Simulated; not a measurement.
# OsScBa2O6, LDA +U: a self-consistent calculation at fixed positions

Program: an electronic-structure code (development build), plane waves with its own PAW datasets. The cell is a known structure type with other elements put in, at an estimated volume. It was generated, and needn't be a real material.

## Input

Lengths are in Å, energies in eV and positions fractional. Keys for the starting density, mixing and convergence are left out.

```yaml
crystal:
  lattice:
    - [0.0, 4.05253221, 4.05253221]
    - [4.05253221, 0.0, 4.05253221]
    - [4.05253221, 4.05253221, 0.0]
  atoms:
    - { symbol: Os, position: [0.0, 0.0, 0.0], spin: 3.0 }
    - { symbol: Sc, position: [0.5, 0.5, 0.5] }
    - { symbol: Ba, position: [0.25, 0.25, 0.25] }
    - { symbol: Ba, position: [0.75, 0.75, 0.75] }
    - { symbol: O, position: [0.761564855, 0.238435145, 0.238435145] }
    - { symbol: O, position: [0.238435145, 0.761564855, 0.761564855] }
    - { symbol: O, position: [0.238435145, 0.761564855, 0.238435145] }
    - { symbol: O, position: [0.761564855, 0.238435145, 0.761564855] }
    - { symbol: O, position: [0.238435145, 0.238435145, 0.761564855] }
    - { symbol: O, position: [0.761564855, 0.761564855, 0.238435145] }
kpoints:
  mp_grid: { grid: [4, 4, 4], shift: [0.0, 0.0, 0.0] }
magnetization:
  spin_polarized: true
scf:
  occupations: { method: fermi_dirac }
hamiltonian:
  pseudopotentials: { kind: paw }
  xc: lda
  hubbard:
    projectors: all-electron-ortho-atomic
    sites: [{ species: Os, l: d, u_eff: 3.42 }]
basis:
  ecutwfc: 420
```

## Result

- Free energy: -28106.2622 eV per cell, -2810.6262 eV per atom (its zero depends on the PAW datasets)
- Energy extrapolated to zero smearing: -28106.2514 eV per cell
- Valence electrons: 83
- k-points at the start of the run: 8
- Spin: collinear
- Total spin moment of the cell: about 2.9 μB

Electrons near each atom are the smooth valence density's integral over a sphere (radii in Å: Os 1.40, Sc 1.40, Ba 1.40, O 0.95). The spheres may overlap, only waves up to 11 Å⁻¹ are summed, and the values aren't ionic charges. The spin moments are the program's own, from other spheres that don't overlap.

| Atom | Electrons | Spin moment, μB |
|---|---|---|
| Os 1 | 15.81 | 1.23 |
| Sc 2 | 10.04 | 0.02 |
| Ba 3 | 7.41 | 0.01 |
| Ba 4 | 7.41 | 0.01 |
| O 5 | 5.72 | 0.12 |
| O 6 | 5.72 | 0.12 |
| O 7 | 5.72 | 0.12 |
| O 8 | 5.72 | 0.12 |
| O 9 | 5.72 | 0.12 |
| O 10 | 5.72 | 0.12 |

Eigenvalues of the Hubbard occupation matrices (spin up; spin down):

- Os 1 5d: 0.46 0.46 0.98 0.98 0.98; 0.38 0.38 0.38 0.42 0.42

Long-wave Fourier components of the smooth valence density, as its integral over the cell times exp(-iG·r), in electrons:

| h k l | d, Å | Re | Im |
|---|---|---|---|
| 0 0 1 | 4.679 | 6.14 | 0.00 |
| 0 1 0 | 4.679 | 6.14 | 0.00 |
| 1 0 0 | 4.679 | 6.14 | 0.00 |
| 1 1 1 | 4.679 | 6.14 | 0.00 |
| 0 1 1 | 4.053 | 18.8 | 0.00 |
| 1 0 1 | 4.053 | 18.8 | 0.00 |
| 1 1 0 | 4.053 | 18.8 | 0.00 |
| 0 1 -1 | 2.866 | 12.2 | 0.00 |
| 1 0 -1 | 2.866 | 12.2 | 0.00 |
| 1 1 2 | 2.866 | 12.2 | 0.00 |
| 1 2 1 | 2.866 | 12.2 | 0.00 |
| 1 -1 0 | 2.866 | 12.2 | 0.00 |
| 2 1 1 | 2.866 | 12.2 | 0.00 |
| 0 1 2 | 2.444 | 1.28 | 0.00 |

This state isn't known to be the ground state.
